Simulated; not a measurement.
# Rh6Pa2, r2SCAN: a self-consistent calculation at fixed positions

Program: an electronic-structure code (development build), plane waves with its own PAW datasets. The cell is strained, with displaced atoms. It was generated, and needn't be a real material.

## Input

Lengths are in Å, energies in eV and positions fractional. Keys for the starting density, mixing and convergence are left out.

```yaml
crystal:
  lattice:
    - [4.042221, -0.171003, -4.118206]
    - [-0.031698, 4.06377, 0.139305]
    - [4.056817, 0.107608, 4.132802]
  atoms:
    - { symbol: Rh, position: [0.250322, 0.497036, 0.752416] }
    - { symbol: Rh, position: [0.75723, 0.493664, 0.256172] }
    - { symbol: Rh, position: [0.006396, 0.98001, 0.496434] }
    - { symbol: Rh, position: [0.497636, 0.00467, 0.006592] }
    - { symbol: Rh, position: [0.242874, 0.519145, 0.248767] }
    - { symbol: Rh, position: [0.737132, 0.499784, 0.736481] }
    - { symbol: Pa, position: [0.993602, 0.003116, 0.00732] }
    - { symbol: Pa, position: [0.499667, 0.001595, 0.511172] }
kpoints:
  mp_grid: { grid: [3, 5, 3], shift: [0.5, 0.5, 0.5] }
magnetization:
  spin_polarized: false
scf:
  occupations: { method: fermi_dirac }
  lower_state_search: "off"
hamiltonian:
  pseudopotentials: { kind: paw }
  xc: r2scan
basis:
  ecutwfc: 500
```

## Result

- Free energy: -65813.7624 eV per cell, -8226.7203 eV per atom (its zero depends on the PAW datasets)
- Energy extrapolated to zero smearing: -65813.6391 eV per cell
- Valence electrons: 128
- k-points at the start of the run: 23
- Spin: not polarised

Electrons near each atom are the smooth valence density's integral over a sphere (radii in Å: Rh 1.40, Pa 1.40). The spheres may overlap, only waves up to 11 Å⁻¹ are summed, and the values aren't ionic charges.

| Atom | Electrons |
|---|---|
| Rh 1 | 16.38 |
| Rh 2 | 16.40 |
| Rh 3 | 16.40 |
| Rh 4 | 16.37 |
| Rh 5 | 16.39 |
| Rh 6 | 16.42 |
| Pa 7 | 9.85 |
| Pa 8 | 9.89 |

Long-wave Fourier components of the smooth valence density, as its integral over the cell times exp(-iG·r), in electrons:

| h k l | d, Å | Re | Im |
|---|---|---|---|
| 0 0 1 | 5.787 | -1.50 | -0.77 |
| 1 0 0 | 5.762 | 0.08 | -0.51 |
| 1 0 -1 | 4.118 | -11.8 | 1.62 |
| 0 1 0 | 4.056 | -11.8 | 1.83 |
| 1 0 1 | 4.049 | -11.7 | -4.15 |
| 1 -1 0 | 3.413 | -1.95 | -2.29 |
| 0 1 1 | 3.380 | 2.47 | -2.52 |
| 0 1 -1 | 3.266 | 0.05 | -1.12 |
| 1 1 0 | 3.229 | 1.51 | 1.28 |
| 1 -1 -1 | 2.994 | -11.9 | -0.21 |
| 0 0 2 | 2.894 | -12.1 | -2.26 |
| 1 -1 1 | 2.889 | -12.3 | 6.40 |
| 2 0 0 | 2.881 | -12.0 | -1.81 |
| 1 1 1 | 2.843 | -12.2 | 0.48 |

This state isn't known to be the ground state.
